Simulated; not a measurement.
# Se4CrNb2C, r2SCAN with spin-orbit coupling: a self-consistent calculation at fixed positions

Program: an electronic-structure code (development build), plane waves with its own PAW datasets. The cell is a crystal's, with a point defect. It was generated, and needn't be a real material.

## Input

Lengths are in Å, energies in eV and positions fractional. Keys for the starting density, mixing and convergence are left out.

```yaml
crystal:
  lattice:
    - [-0.000718, 3.454888, -7.5e-05]
    - [3.949881, -1.728381, 5.459575]
    - [3.018643, -0.000509, -5.457206]
  atoms:
    - { symbol: Se, position: [0.633329, 0.23484, 0.965416] }
    - { symbol: Se, position: [0.410731, 0.74946, 0.041306] }
    - { symbol: Cr, position: [0.005218, 0.007939, 0.008326], spin: 3, spin_axis: [0.48403, -8.0e-05, -0.87505] }
    - { symbol: Se, position: [0.885492, 0.810296, 0.55786] }
    - { symbol: Se, position: [0.092139, 0.204023, 0.427657] }
    - { symbol: Nb, position: [0.287639, 0.526538, 0.341112], spin: 1, spin_axis: [0.48403, -8.0e-05, -0.87505] }
    - { symbol: Nb, position: [0.780051, 0.475305, 0.658196], spin: 1, spin_axis: [0.48403, -8.0e-05, -0.87505] }
    - { symbol: C, position: [0.513973, 0.986503, 0.398199] }
kpoints:
  mp_grid: { grid: [5, 3, 3], shift: [0.5, 0.0, 0.5] }
magnetization:
  noncollinear: true
  spin_orbit: true
scf:
  occupations: { method: fermi_dirac }
hamiltonian:
  pseudopotentials: { kind: paw_fr }
  xc: r2scan
basis:
  ecutwfc: 500
```

## Result

- Free energy: -34647.5839 eV per cell, -4330.9480 eV per atom (its zero depends on the PAW datasets)
- Energy extrapolated to zero smearing: -34647.5220 eV per cell
- Valence electrons: 108
- k-points at the start of the run: 45
- Spin: spinor wavefunctions
- Total spin moment of the cell: about (1.5, 0.0, -2.8) μB

Electrons near each atom are the smooth valence density's integral over a sphere (radii in Å: Se 1.40, Cr 1.40, Nb 1.40, C 1.06). The spheres may overlap, only waves up to 11 Å⁻¹ are summed, and the values aren't ionic charges. The spin moments are the program's own, under a smooth weight round each atom that overlaps its neighbours', so an atom can show some of a neighbour's spin and they needn't add up to the total.

| Atom | Electrons | Spin moment (x, y, z), μB |
|---|---|---|
| Se 1 | 15.27 | 0.01, 0.00, -0.02 |
| Se 2 | 15.32 | 0.01, 0.00, -0.01 |
| Cr 3 | 13.63 | 1.32, 0.00, -2.38 |
| Se 4 | 15.43 | 0.00, 0.00, 0.00 |
| Se 5 | 15.71 | 0.01, 0.00, -0.02 |
| Nb 6 | 11.60 | 0.03, 0.00, -0.05 |
| Nb 7 | 11.57 | 0.00, 0.00, 0.00 |
| C 8 | 3.45 | 0.01, 0.00, -0.01 |

Long-wave Fourier components of the smooth valence density, as its integral over the cell times exp(-iG·r), in electrons:

| h k l | d, Å | Re | Im |
|---|---|---|---|
| 0 1 0 | 6.099 | 5.13 | -0.59 |
| 0 0 1 | 5.644 | -0.49 | -4.38 |
| 0 1 -1 | 5.458 | 14.6 | 1.04 |
| 0 1 1 | 3.471 | 9.58 | -2.63 |
| 0 2 -1 | 3.342 | 3.16 | -5.13 |
| 1 -1 0 | 3.324 | 9.18 | 6.15 |
| 1 0 0 | 3.324 | 7.96 | 3.72 |
| 0 1 -2 | 3.116 | -1.55 | -1.10 |
| 0 2 0 | 3.049 | -14.2 | -1.32 |
| 1 0 -1 | 3.022 | -1.14 | -2.46 |
| 1 -1 1 | 3.021 | 1.42 | -1.57 |
| 0 0 2 | 2.822 | 37.5 | 1.46 |
| 1 -1 -1 | 2.730 | -35.5 | 2.52 |
| 0 2 -2 | 2.729 | -36.8 | -0.59 |

This state isn't known to be the ground state.
